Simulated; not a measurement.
# P4S4Cu6, r2SCAN: a self-consistent calculation at fixed positions

Program: an electronic-structure code (development build), plane waves with its own PAW datasets. The cell is a known structure type with other elements put in, at an estimated volume. It was generated, and needn't be a real material.

## Input

Lengths are in Å, energies in eV and positions fractional. Keys for the starting density, mixing and convergence are left out.

```yaml
crystal:
  lattice:
    - [-3.848816, 3.848816, 3.848816]
    - [3.848816, -3.848816, 3.848816]
    - [3.848816, 3.848816, -3.848816]
  atoms:
    - { symbol: P, position: [0.08, 0.08, 0.08] }
    - { symbol: P, position: [0.5, 0.0, 0.42] }
    - { symbol: P, position: [0.42, 0.5, 0.0] }
    - { symbol: P, position: [0.0, 0.42, 0.5] }
    - { symbol: S, position: [0.576, 0.576, 0.576] }
    - { symbol: S, position: [0.5, 0.0, 0.924] }
    - { symbol: S, position: [0.924, 0.5, 0.0] }
    - { symbol: S, position: [0.0, 0.924, 0.5] }
    - { symbol: Cu, position: [0.25, 0.578, 0.328] }
    - { symbol: Cu, position: [0.75, 0.922, 0.172] }
    - { symbol: Cu, position: [0.328, 0.25, 0.578] }
    - { symbol: Cu, position: [0.172, 0.75, 0.922] }
    - { symbol: Cu, position: [0.578, 0.328, 0.25] }
    - { symbol: Cu, position: [0.922, 0.172, 0.75] }
kpoints:
  mp_grid: { grid: [4, 4, 4], shift: [0.5, 0.5, 0.5] }
magnetization:
  spin_polarized: false
scf:
  occupations: { method: cold, width: 0.0214 }
  lower_state_search: "off"
hamiltonian:
  pseudopotentials: { kind: paw }
  xc: r2scan
total_charge: 2
basis:
  ecutwfc: 500
```

## Result

- Free energy: -46462.5647 eV per cell, -3318.7546 eV per atom (its zero depends on the PAW datasets)
- Energy extrapolated to zero smearing: -46462.5653 eV per cell
- Valence electrons: 156
- k-points at the start of the run: 7
- Spin: not polarised

Electrons near each atom are the smooth valence density's integral over a sphere (radii in Å: P 1.39, S 1.32, Cu 1.40). The spheres may overlap, only waves up to 11 Å⁻¹ are summed, and the values aren't ionic charges.

| Atom | Electrons |
|---|---|
| P 1 | 4.06 |
| P 2 | 4.06 |
| P 3 | 4.06 |
| P 4 | 4.06 |
| S 5 | 5.21 |
| S 6 | 5.21 |
| S 7 | 5.21 |
| S 8 | 5.21 |
| Cu 9 | 18.59 |
| Cu 10 | 18.59 |
| Cu 11 | 18.59 |
| Cu 12 | 18.59 |
| Cu 13 | 18.59 |
| Cu 14 | 18.59 |

Long-wave Fourier components of the smooth valence density, as its integral over the cell times exp(-iG·r), in electrons:

| h k l | d, Å | Re | Im |
|---|---|---|---|
| 0 0 1 | 5.443 | 0.00 | -13.4 |
| 0 1 0 | 5.443 | 0.00 | -13.4 |
| 0 1 -1 | 5.443 | 0.00 | 13.4 |
| 1 0 0 | 5.443 | 0.00 | -13.4 |
| 1 0 -1 | 5.443 | 0.00 | -13.4 |
| 1 -1 0 | 5.443 | 0.00 | 13.4 |
| 1 -1 -1 | 3.849 | -21.5 | 0.00 |
| 1 1 -1 | 3.849 | -21.5 | 0.00 |
| 1 -1 1 | 3.849 | -21.5 | 0.00 |
| 1 0 -2 | 3.143 | -22.6 | -36.2 |
| 1 1 -2 | 3.143 | -22.6 | -36.2 |
| 1 -2 0 | 3.143 | 22.6 | 36.2 |
| 1 -2 1 | 3.143 | -22.6 | -36.2 |
| 2 0 -1 | 3.143 | 22.6 | -36.2 |

This state isn't known to be the ground state.
